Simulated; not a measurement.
# Tb2O4, PBE +U: a self-consistent calculation at fixed positions

Program: an electronic-structure code (development build), plane waves with its own PAW datasets. The cell is a known structure type with other elements put in, at an estimated volume. It was generated, and needn't be a real material.

## Input

Lengths are in Å, energies in eV and positions fractional. Keys for the starting density, mixing and convergence are left out.

```yaml
crystal:
  lattice:
    - [2.59438749, 2.59438749, 0.0]
    - [-2.59438749, 2.59438749, 0.0]
    - [0.0, 0.0, 5.18877498]
  atoms:
    - { symbol: Tb, position: [0.0, 0.0, 0.0], spin: 7.0 }
    - { symbol: Tb, position: [0.5, 0.5, 0.5], spin: -7.0 }
    - { symbol: O, position: [0.5, 0.0, 0.25] }
    - { symbol: O, position: [0.0, 0.5, 0.75] }
    - { symbol: O, position: [0.5, 0.0, 0.75] }
    - { symbol: O, position: [0.0, 0.5, 0.25] }
kpoints:
  mp_grid: { grid: [5, 5, 4], shift: [0.5, 0.5, 0.0] }
magnetization:
  spin_polarized: true
scf:
  occupations: { method: fermi_dirac, width: 0.0151 }
hamiltonian:
  pseudopotentials: { kind: paw }
  xc: pbe
  hubbard:
    projectors: all-electron-ortho-atomic
    sites: [{ species: Tb, l: f, u_eff: 3.73 }]
basis:
  ecutwfc: 420
```

## Result

- Free energy: -22162.9646 eV per cell, -3693.8274 eV per atom (its zero depends on the PAW datasets)
- Energy extrapolated to zero smearing: -22162.9646 eV per cell
- Valence electrons: 62
- k-points at the start of the run: 18
- Spin: collinear
- Total spin moment of the cell: about 0.0 μB

Electrons near each atom are the smooth valence density's integral over a sphere (radii in Å: Tb 1.40, O 0.95). The spheres may overlap, only waves up to 11 Å⁻¹ are summed, and the values aren't ionic charges. The spin moments are the program's own, from other spheres that don't overlap.

| Atom | Electrons | Spin moment, μB |
|---|---|---|
| Tb 1 | 16.95 | 6.38 |
| Tb 2 | 16.95 | -6.38 |
| O 3 | 5.75 | 0.00 |
| O 4 | 5.75 | 0.00 |
| O 5 | 5.75 | 0.00 |
| O 6 | 5.75 | 0.00 |

Long-wave Fourier components of the smooth valence density, as its integral over the cell times exp(-iG·r), in electrons:

| h k l | d, Å | Re | Im |
|---|---|---|---|
| 0 1 1 | 2.996 | 22.8 | 0.00 |
| 0 1 -1 | 2.996 | 22.8 | 0.00 |
| 1 0 1 | 2.996 | 22.8 | 0.00 |
| 1 0 -1 | 2.996 | 22.8 | 0.00 |
| 0 0 2 | 2.594 | 3.71 | 0.00 |
| 1 1 0 | 2.594 | 3.71 | 0.00 |
| 1 -1 0 | 2.594 | 3.71 | 0.00 |
| 0 2 0 | 1.835 | 23.8 | 0.00 |
| 1 1 2 | 1.835 | 23.8 | 0.00 |
| 1 1 -2 | 1.835 | 23.8 | 0.00 |
| 1 -1 2 | 1.835 | 23.8 | 0.00 |
| 1 -1 -2 | 1.835 | 23.8 | 0.00 |
| 2 0 0 | 1.835 | 23.8 | 0.00 |
| 0 1 3 | 1.565 | 9.77 | 0.00 |

This state isn't known to be the ground state. An open f shell has many self-consistent states, and a run often ends in a higher one.
